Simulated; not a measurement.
# CaI2, r2SCAN: a self-consistent calculation at fixed positions

Program: an electronic-structure code (development build), plane waves with its own PAW datasets. The cell is strained, with displaced atoms. It was generated, and needn't be a real material.

## Input

Lengths are in Å, energies in eV and positions fractional. Keys for the starting density, mixing and convergence are left out.

```yaml
crystal:
  lattice:
    - [2.372488, 3.804071, 0.028157]
    - [-2.210168, 3.710356, 0.023224]
    - [0.007664, 0.046086, 6.981699]
  atoms:
    - { symbol: Ca, position: [0.973301, 0.9818, 0.986627] }
    - { symbol: I, position: [0.279685, 0.354544, 0.239585] }
    - { symbol: I, position: [0.634674, 0.700328, 0.758656] }
kpoints:
  mp_grid: { grid: [5, 5, 3], shift: [0.5, 0.5, 0.0] }
magnetization:
  spin_polarized: false
scf:
  occupations: { method: fermi_dirac }
  lower_state_search: "off"
hamiltonian:
  pseudopotentials: { kind: paw }
  xc: r2scan
basis:
  ecutwfc: 500
```

## Result

- Free energy: -16883.1177 eV per cell, -5627.7059 eV per atom (its zero depends on the PAW datasets)
- Energy extrapolated to zero smearing: -16883.1177 eV per cell
- Valence electrons: 44
- k-points at the start of the run: 38
- Spin: not polarised

Electrons near each atom are the smooth valence density's integral over a sphere (radii in Å: Ca 1.40, I 1.40). The spheres may overlap, only waves up to 11 Å⁻¹ are summed, and the values aren't ionic charges.

| Atom | Electrons |
|---|---|
| Ca 1 | 8.43 |
| I 2 | 15.16 |
| I 3 | 15.19 |

Long-wave Fourier components of the smooth valence density, as its integral over the cell times exp(-iG·r), in electrons:

| h k l | d, Å | Re | Im |
|---|---|---|---|
| 0 0 1 | 6.981 | 10.3 | 0.69 |
| 1 0 0 | 3.985 | -3.88 | -1.78 |
| 0 1 0 | 3.839 | -4.60 | 2.72 |
| 1 1 0 | 3.755 | -7.83 | 0.46 |
| 0 0 2 | 3.491 | -16.4 | 0.81 |
| 1 0 1 | 3.474 | -14.2 | -4.17 |
| 1 0 -1 | 3.448 | 25.2 | 5.65 |
| 0 1 1 | 3.371 | -14.1 | 4.61 |
| 0 1 -1 | 3.356 | 24.7 | -3.17 |
| 1 1 1 | 3.325 | 22.5 | 3.88 |
| 1 1 -1 | 3.288 | -12.5 | -0.48 |
| 1 0 2 | 2.637 | 10.3 | 3.22 |
| 1 0 -2 | 2.615 | 14.5 | 2.48 |
| 0 1 2 | 2.590 | 10.8 | 0.39 |

This state isn't known to be the ground state.
